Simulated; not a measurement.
# Fe2Re4S8, PBEsol: a self-consistent calculation at fixed positions

Program: an electronic-structure code (development build), plane waves with its own PAW datasets. The cell is a known structure type with other elements put in, at an estimated volume. It was generated, and needn't be a real material.

## Input

Lengths are in Å, energies in eV and positions fractional. Keys for the starting density, mixing and convergence are left out.

```yaml
crystal:
  lattice:
    - [0.0, 5.07311, 5.07311]
    - [5.07311, 0.0, 5.07311]
    - [5.07311, 5.07311, 0.0]
  atoms:
    - { symbol: Fe, position: [0.0, 0.0, 0.0] }
    - { symbol: Fe, position: [0.25, 0.25, 0.25] }
    - { symbol: Re, position: [0.625, 0.625, 0.625] }
    - { symbol: Re, position: [0.125, 0.625, 0.625] }
    - { symbol: Re, position: [0.625, 0.625, 0.125] }
    - { symbol: Re, position: [0.625, 0.125, 0.625] }
    - { symbol: S, position: [0.385, 0.385, 0.385] }
    - { symbol: S, position: [0.405, 0.865, 0.865] }
    - { symbol: S, position: [0.385, 0.385, 0.845] }
    - { symbol: S, position: [0.865, 0.405, 0.865] }
    - { symbol: S, position: [0.845, 0.385, 0.385] }
    - { symbol: S, position: [0.865, 0.865, 0.865] }
    - { symbol: S, position: [0.385, 0.845, 0.385] }
    - { symbol: S, position: [0.865, 0.865, 0.405] }
kpoints:
  mp_grid: { grid: [3, 3, 3], shift: [0.0, 0.0, 0.0] }
magnetization:
  spin_polarized: false
scf:
  occupations: { method: fermi_dirac }
  lower_state_search: "off"
hamiltonian:
  pseudopotentials: { kind: paw }
  xc: pbesol
basis:
  ecutwfc: 420
```

## Result

- Free energy: -58925.0640 eV per cell, -4208.9331 eV per atom (its zero depends on the PAW datasets)
- Energy extrapolated to zero smearing: -58924.6818 eV per cell
- Valence electrons: 140
- k-points at the start of the run: 4
- Spin: not polarised

Electrons near each atom are the smooth valence density's integral over a sphere (radii in Å: Fe 1.40, Re 1.40, S 1.32). The spheres may overlap, only waves up to 11 Å⁻¹ are summed, and the values aren't ionic charges.

| Atom | Electrons |
|---|---|
| Fe 1 | 15.50 |
| Fe 2 | 15.50 |
| Re 3 | 13.70 |
| Re 4 | 13.70 |
| Re 5 | 13.70 |
| Re 6 | 13.70 |
| S 7 | 5.51 |
| S 8 | 5.51 |
| S 9 | 5.51 |
| S 10 | 5.51 |
| S 11 | 5.51 |
| S 12 | 5.51 |
| S 13 | 5.51 |
| S 14 | 5.51 |

Long-wave Fourier components of the smooth valence density, as its integral over the cell times exp(-iG·r), in electrons:

| h k l | d, Å | Re | Im |
|---|---|---|---|
| 0 0 1 | 5.858 | -5.87 | 5.87 |
| 0 1 0 | 5.858 | -5.87 | 5.87 |
| 1 0 0 | 5.858 | -5.87 | 5.87 |
| 1 1 1 | 5.858 | -5.87 | -5.87 |
| 0 1 -1 | 3.587 | 25.3 | 0.00 |
| 1 0 -1 | 3.587 | 25.3 | 0.00 |
| 1 1 2 | 3.587 | 25.3 | 0.00 |
| 1 2 1 | 3.587 | 25.3 | 0.00 |
| 1 -1 0 | 3.587 | 25.3 | 0.00 |
| 2 1 1 | 3.587 | 25.3 | 0.00 |
| 0 1 2 | 3.059 | 22.9 | 22.9 |
| 0 2 1 | 3.059 | 22.9 | 22.9 |
| 1 0 2 | 3.059 | 22.9 | 22.9 |
| 1 1 -1 | 3.059 | 22.9 | -22.9 |

This state isn't known to be the ground state.
